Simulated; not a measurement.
# SrPt3Os2, a composed functional: a self-consistent calculation at fixed positions

Program: an electronic-structure code (development build), plane waves with its own PAW datasets. The cell is a known structure type with other elements put in, then strained and with its atoms displaced. It was generated, and needn't be a real material.

## Input

Lengths are in Å, energies in eV and positions fractional. Keys for the starting density, mixing and convergence are left out.

```yaml
crystal:
  lattice:
    - [5.560566, -0.000848, 0.001964]
    - [-2.781017, 4.816656, -0.002742]
    - [0.001351, -0.001398, 3.826539]
  atoms:
    - { symbol: Sr, position: [0.018673, 0.016259, 0.00371] }
    - { symbol: Pt, position: [0.520167, 0.027142, 0.49858] }
    - { symbol: Pt, position: [0.487642, 0.463491, 0.487475] }
    - { symbol: Pt, position: [0.979956, 0.481527, 0.494582] }
    - { symbol: Os, position: [0.653327, 0.31874, 0.944675] }
    - { symbol: Os, position: [0.354865, 0.67997, 0.984128] }
kpoints:
  mp_grid: { grid: [2, 2, 3], shift: [0, 0, 0] }
magnetization:
  spin_polarized: false
scf:
  occupations: { method: fermi_dirac }
hamiltonian:
  pseudopotentials: { kind: paw }
  xc:
    exchange: pbe
    correlation: pbe
    exx: { coeff: 0.264, omega: 0.147 }
basis:
  ecutwfc: 420
```

## Result

The hybrid ran on the mesh above. Its free energy and density were then corrected to a 4×4×5 mesh, by adding the change that a PBE run showed between the two meshes.

- Free energy: -63889.7883 eV per cell, -10648.2980 eV per atom (its zero depends on the PAW datasets)
- Valence electrons: 96
- k-points at the start of the run: 8
- Spin: not polarised

Electrons near each atom are the smooth valence density's integral over a sphere (radii in Å: Sr 1.40, Pt 1.40, Os 1.40). The spheres may overlap, only waves up to 11 Å⁻¹ are summed, and the values aren't ionic charges.

| Atom | Electrons |
|---|---|
| Sr 1 | 8.15 |
| Pt 2 | 17.78 |
| Pt 3 | 17.62 |
| Pt 4 | 17.48 |
| Os 5 | 15.75 |
| Os 6 | 15.09 |

Long-wave Fourier components of the smooth valence density, as its integral over the cell times exp(-iG·r), in electrons:

| h k l | d, Å | Re | Im |
|---|---|---|---|
| 1 -1 0 | 4.816 | -19.9 | -2.69 |
| 0 1 0 | 4.816 | -18.1 | -8.24 |
| 1 0 0 | 4.815 | -22.6 | 2.06 |
| 0 0 1 | 3.826 | -11.4 | 3.19 |
| 1 -1 1 | 2.998 | 8.91 | 0.38 |
| 0 1 -1 | 2.997 | 6.08 | 6.26 |
| 1 0 1 | 2.996 | 3.09 | -4.47 |
| 1 0 -1 | 2.995 | 6.81 | -0.71 |
| 0 1 1 | 2.995 | 9.54 | 4.85 |
| 1 -1 -1 | 2.995 | 5.42 | 5.35 |
| 1 -2 0 | 2.781 | 11.6 | 0.34 |
| 2 -1 0 | 2.780 | 10.4 | -2.91 |
| 1 1 0 | 2.780 | 10.5 | 2.32 |
| 2 -2 0 | 2.408 | 20.8 | -1.25 |

This state isn't known to be the ground state.
